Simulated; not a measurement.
# Rb2I6Pt, a composed functional: a self-consistent calculation at fixed positions

Program: an electronic-structure code (development build), plane waves with its own PAW datasets. The cell matches entry 7222602 of the Crystallography Open Database, at 1.038 times its volume per atom.

## Input

Lengths are in Å, energies in eV and positions fractional. Keys for the starting density, mixing and convergence are left out.

```yaml
crystal:
  lattice:
    - [0.0, 5.679595, 5.679595]
    - [5.679595, 0.0, 5.679595]
    - [5.679595, 5.679595, 0.0]
  atoms:
    - { symbol: Rb, position: [0.25, 0.25, 0.25] }
    - { symbol: Rb, position: [0.75, 0.75, 0.75] }
    - { symbol: I, position: [0.2392, 0.2392, 0.7608] }
    - { symbol: I, position: [0.7608, 0.7608, 0.2392] }
    - { symbol: I, position: [0.7608, 0.2392, 0.2392] }
    - { symbol: I, position: [0.2392, 0.7608, 0.7608] }
    - { symbol: I, position: [0.2392, 0.7608, 0.2392] }
    - { symbol: I, position: [0.7608, 0.2392, 0.7608] }
    - { symbol: Pt, position: [0.0, 0.0, 0.0] }
kpoints:
  mp_grid: { grid: [3, 3, 3], shift: [0.0, 0.0, 0.0] }
magnetization:
  spin_polarized: false
scf:
  occupations: { method: gaussian, width: 0.0201 }
  lower_state_search: "off"
hamiltonian:
  pseudopotentials: { kind: paw }
  xc: { exchange: { b88: 0.71, rpw86: 0.29 }, correlation: pbe }
basis:
  ecutwfc: 420
```

## Result

- Free energy: -64417.9501 eV per cell, -7157.5500 eV per atom (its zero depends on the PAW datasets)
- Energy extrapolated to zero smearing: -64417.9501 eV per cell
- Valence electrons: 138
- k-points at the start of the run: 4
- Spin: not polarised

Electrons near each atom are the smooth valence density's integral over a sphere (radii in Å: Rb 1.40, I 1.40, Pt 1.40). The spheres may overlap, only waves up to 11 Å⁻¹ are summed, and the values aren't ionic charges.

| Atom | Electrons |
|---|---|
| Rb 1 | 7.44 |
| Rb 2 | 7.44 |
| I 3 | 15.08 |
| I 4 | 15.08 |
| I 5 | 15.08 |
| I 6 | 15.08 |
| I 7 | 15.08 |
| I 8 | 15.08 |
| Pt 9 | 16.90 |

Long-wave Fourier components of the smooth valence density, as its integral over the cell times exp(-iG·r), in electrons:

| h k l | d, Å | Re | Im |
|---|---|---|---|
| 0 0 1 | 6.558 | 22.1 | 0.00 |
| 0 1 0 | 6.558 | 22.1 | 0.00 |
| 1 0 0 | 6.558 | 22.1 | 0.00 |
| 1 1 1 | 6.558 | 22.1 | 0.00 |
| 0 1 1 | 5.680 | 30.6 | 0.00 |
| 1 0 1 | 5.680 | 30.6 | 0.00 |
| 1 1 0 | 5.680 | 30.6 | 0.00 |
| 0 1 -1 | 4.016 | -0.25 | 0.00 |
| 1 0 -1 | 4.016 | -0.25 | 0.00 |
| 1 1 2 | 4.016 | -0.25 | 0.00 |
| 1 2 1 | 4.016 | -0.25 | 0.00 |
| 1 -1 0 | 4.016 | -0.25 | 0.00 |
| 2 1 1 | 4.016 | -0.25 | 0.00 |
| 0 1 2 | 3.425 | 10.6 | 0.00 |

This state isn't known to be the ground state.
